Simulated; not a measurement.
# I6Hf2, a composed functional: a self-consistent calculation at fixed positions

Program: an electronic-structure code (development build), plane waves with its own PAW datasets. The cell is a known structure type with other elements put in, then strained and with its atoms displaced. It was generated, and needn't be a real material.

## Input

Lengths are in Å, energies in eV and positions fractional. Keys for the starting density, mixing and convergence are left out.

```yaml
crystal:
  lattice:
    - [3.521228, -6.782115, -0.017694]
    - [3.514945, -2.50275, -6.308225]
    - [8.286143, -0.025651, -0.009201]
  atoms:
    - { symbol: I, position: [0.385355, 0.765491, 0.73668] }
    - { symbol: I, position: [0.094159, 0.407908, 0.7747] }
    - { symbol: I, position: [0.725111, 0.125364, 0.762627] }
    - { symbol: I, position: [0.607995, 0.248517, 0.253116] }
    - { symbol: I, position: [0.896001, 0.620988, 0.260993] }
    - { symbol: I, position: [0.26713, 0.873744, 0.248578] }
    - { symbol: Hf, position: [0.98399, 0.993951, 0.007097] }
    - { symbol: Hf, position: [0.507451, 0.493746, 0.499229] }
kpoints:
  mp_grid: { grid: [3, 3, 3], shift: [0.5, 0.5, 0.5] }
magnetization:
  spin_polarized: false
scf:
  occupations: { method: fermi_dirac }
  lower_state_search: "off"
hamiltonian:
  pseudopotentials: { kind: paw }
  xc: { exchange: { rpw86: 0.83, rpbe: 0.17 }, correlation: vwn5 }
basis:
  ecutwfc: 420
```

## Result

- Free energy: -77458.6744 eV per cell, -9682.3343 eV per atom (its zero depends on the PAW datasets)
- Energy extrapolated to zero smearing: -77458.5087 eV per cell
- Valence electrons: 154
- k-points at the start of the run: 14
- Spin: not polarised

Electrons near each atom are the smooth valence density's integral over a sphere (radii in Å: I 1.40, Hf 1.40). The spheres may overlap, only waves up to 11 Å⁻¹ are summed, and the values aren't ionic charges.

| Atom | Electrons |
|---|---|
| I 1 | 15.11 |
| I 2 | 15.10 |
| I 3 | 15.13 |
| I 4 | 15.13 |
| I 5 | 15.14 |
| I 6 | 15.12 |
| Hf 7 | 23.70 |
| Hf 8 | 23.71 |

Long-wave Fourier components of the smooth valence density, as its integral over the cell times exp(-iG·r), in electrons:

| h k l | d, Å | Re | Im |
|---|---|---|---|
| 0 0 1 | 7.009 | 1.05 | -1.37 |
| 1 1 1 | 6.322 | 0.10 | 2.56 |
| 0 1 0 | 6.299 | -0.73 | 2.10 |
| 1 0 0 | 6.292 | -2.60 | 3.51 |
| 1 1 0 | 5.606 | 50.9 | 4.71 |
| 1 0 1 | 5.593 | 53.4 | 0.25 |
| 0 1 1 | 5.585 | 53.8 | -2.95 |
| 1 1 2 | 4.119 | 30.5 | -5.93 |
| 0 1 -1 | 4.115 | 31.9 | -0.47 |
| 1 0 -1 | 4.107 | 36.2 | 1.58 |
| 1 2 1 | 3.821 | 8.33 | 7.79 |
| 2 1 1 | 3.821 | 7.99 | 4.51 |
| 1 -1 0 | 3.804 | -2.96 | -2.72 |
| 1 1 -1 | 3.550 | -2.70 | 5.86 |

This state isn't known to be the ground state.
